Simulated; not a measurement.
# H2Al2Sr, LDA: a self-consistent calculation at fixed positions

Program: an electronic-structure code (development build), plane waves with its own PAW datasets. The cell is strained, with displaced atoms. It was generated, and needn't be a real material.

## Input

Lengths are in Å, energies in eV and positions fractional. Keys for the starting density, mixing and convergence are left out.

```yaml
crystal:
  lattice:
    - [2.169153, 3.877904, 0.065864]
    - [-2.229931, 3.912995, 0.071694]
    - [-0.006083, 0.082861, 4.659359]
  atoms:
    - { symbol: H, position: [0.342176, 0.320419, 0.096532] }
    - { symbol: H, position: [0.65944, 0.672553, 0.910302] }
    - { symbol: Al, position: [0.338774, 0.332373, 0.459082] }
    - { symbol: Al, position: [0.662297, 0.672424, 0.544101] }
    - { symbol: Sr, position: [0.006983, 0.00093, 7.6e-05] }
kpoints:
  mp_grid: { grid: [5, 5, 4], shift: [0.5, 0.5, 0.0] }
magnetization:
  spin_polarized: false
scf:
  occupations: { method: fermi_dirac }
  lower_state_search: "off"
hamiltonian:
  pseudopotentials: { kind: paw }
  xc: lda
basis:
  ecutwfc: 420
```

## Result

- Free energy: -4503.0315 eV per cell, -900.6063 eV per atom (its zero depends on the PAW datasets)
- Energy extrapolated to zero smearing: -4503.0251 eV per cell
- Valence electrons: 18
- k-points at the start of the run: 51
- Spin: not polarised

Electrons near each atom are the smooth valence density's integral over a sphere (radii in Å: H 0.66, Al 1.40, Sr 1.40). The spheres may overlap, only waves up to 11 Å⁻¹ are summed, and the values aren't ionic charges.

| Atom | Electrons |
|---|---|
| H 1 | 0.65 |
| H 2 | 0.65 |
| Al 3 | 2.27 |
| Al 4 | 2.26 |
| Sr 5 | 8.06 |

Long-wave Fourier components of the smooth valence density, as its integral over the cell times exp(-iG·r), in electrons:

| h k l | d, Å | Re | Im |
|---|---|---|---|
| 0 0 1 | 4.657 | 5.20 | 0.00 |
| 1 1 0 | 3.893 | 4.02 | -0.30 |
| 0 1 0 | 3.856 | 4.13 | -0.04 |
| 1 0 0 | 3.804 | 3.83 | -0.25 |
| 1 1 1 | 3.040 | 5.59 | -0.26 |
| 0 1 1 | 2.999 | 3.58 | -0.03 |
| 1 0 1 | 2.969 | 3.50 | -0.17 |
| 0 1 -1 | 2.942 | 5.35 | -0.02 |
| 1 1 -1 | 2.936 | 3.42 | -0.27 |
| 1 0 -1 | 2.924 | 5.17 | -0.19 |
| 0 0 2 | 2.329 | 3.84 | -0.03 |
| 1 2 0 | 2.251 | 3.95 | -0.12 |
| 2 1 0 | 2.220 | 3.82 | -0.25 |
| 1 -1 0 | 2.199 | 3.71 | -0.14 |

This state isn't known to be the ground state.
